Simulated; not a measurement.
# Cl16Mg8, r2SCAN: a self-consistent calculation at fixed positions

Program: an electronic-structure code (development build), plane waves with its own PAW datasets. The cell is disordered. It was generated, and needn't be a real material.

## Input

Lengths are in Å, energies in eV and positions fractional. Keys for the starting density, mixing and convergence are left out.

```yaml
crystal:
  lattice:
    - [9.790281, -1.250247, 1.754254]
    - [-0.236622, 7.701741, -0.515951]
    - [0.46767, 0.034458, 7.660494]
  atoms:
    - { symbol: Cl, position: [0.744711, 0.035567, 0.282725] }
    - { symbol: Cl, position: [0.212035, 0.8944, 0.047886] }
    - { symbol: Cl, position: [0.329345, 0.759961, 0.727057] }
    - { symbol: Cl, position: [0.681492, 0.363499, 0.321785] }
    - { symbol: Cl, position: [0.897767, 0.766994, 0.228646] }
    - { symbol: Cl, position: [0.345491, 0.219403, 0.948795] }
    - { symbol: Cl, position: [0.595535, 0.826715, 0.790108] }
    - { symbol: Cl, position: [0.833771, 0.984758, 0.583256] }
    - { symbol: Cl, position: [0.600454, 0.742461, 0.444169] }
    - { symbol: Cl, position: [0.294085, 0.128501, 0.29428] }
    - { symbol: Cl, position: [0.496789, 0.459735, 0.710017] }
    - { symbol: Cl, position: [0.561134, 0.48636, 0.085207] }
    - { symbol: Cl, position: [0.962083, 0.28507, 0.885612] }
    - { symbol: Cl, position: [0.202195, 0.19305, 0.688679] }
    - { symbol: Cl, position: [0.019253, 0.106549, 0.142973] }
    - { symbol: Cl, position: [0.820753, 0.930799, 0.936088] }
    - { symbol: Mg, position: [0.480174, 0.086642, 0.540583] }
    - { symbol: Mg, position: [0.458956, 0.838985, 0.175496] }
    - { symbol: Mg, position: [0.123818, 0.791424, 0.431531] }
    - { symbol: Mg, position: [0.020935, 0.674343, 0.848383] }
    - { symbol: Mg, position: [0.021843, 0.317776, 0.480771] }
    - { symbol: Mg, position: [0.181285, 0.5041, 0.102316] }
    - { symbol: Mg, position: [0.344541, 0.49636, 0.426119] }
    - { symbol: Mg, position: [0.804746, 0.595277, 0.587459] }
kpoints:
  mp_grid: { grid: [2, 3, 3], shift: [0.5, 0.0, 0.0] }
magnetization:
  spin_polarized: false
scf:
  occupations: { method: cold, width: 0.1676 }
  lower_state_search: "off"
hamiltonian:
  pseudopotentials: { kind: paw }
  xc: r2scan
basis:
  ecutwfc: 500
```

## Result

- Free energy: -32757.3483 eV per cell, -1364.8895 eV per atom (its zero depends on the PAW datasets)
- Energy extrapolated to zero smearing: -32757.3470 eV per cell
- Valence electrons: 192
- k-points at the start of the run: 9
- Spin: not polarised

Electrons near each atom are the smooth valence density's integral over a sphere (radii in Å: Cl 1.28, Mg 1.40). The spheres may overlap, only waves up to 11 Å⁻¹ are summed, and the values aren't ionic charges.

| Atom | Electrons |
|---|---|
| Cl 1 | 6.09 |
| Cl 2 | 6.21 |
| Cl 3 | 6.18 |
| Cl 4 | 6.11 |
| Cl 5 | 6.18 |
| Cl 6 | 6.13 |
| Cl 7 | 6.18 |
| Cl 8 | 6.15 |
| Cl 9 | 6.18 |
| Cl 10 | 6.18 |
| Cl 11 | 6.14 |
| Cl 12 | 6.11 |
| Cl 13 | 6.13 |
| Cl 14 | 6.18 |
| Cl 15 | 6.15 |
| Cl 16 | 6.08 |
| Mg 17 | 8.39 |
| Mg 18 | 8.46 |
| Mg 19 | 8.54 |
| Mg 20 | 8.52 |
| Mg 21 | 8.52 |
| Mg 22 | 8.51 |
| Mg 23 | 8.54 |
| Mg 24 | 8.52 |

Long-wave Fourier components of the smooth valence density, as its integral over the cell times exp(-iG·r), in electrons:

| h k l | d, Å | Re | Im |
|---|---|---|---|
| 1 0 0 | 9.628 | 1.61 | -11.4 |
| 0 1 0 | 7.613 | 2.76 | 13.3 |
| 0 0 1 | 7.460 | -12.8 | -8.32 |
| 1 0 1 | 6.675 | 4.52 | -6.59 |
| 1 -1 0 | 6.483 | 10.3 | 7.70 |
| 1 1 0 | 5.565 | -8.34 | 2.35 |
| 0 1 -1 | 5.400 | 6.13 | 7.50 |
| 1 -1 1 | 5.382 | 3.83 | 4.62 |
| 1 0 -1 | 5.340 | 11.2 | -10.9 |
| 0 1 1 | 5.259 | 2.30 | -2.15 |
| 2 0 0 | 4.814 | 7.17 | 3.94 |
| 1 1 1 | 4.721 | 7.49 | -9.43 |
| 2 0 1 | 4.541 | -4.91 | 6.08 |
| 1 -1 -1 | 4.517 | -2.29 | 0.34 |

This state isn't known to be the ground state.
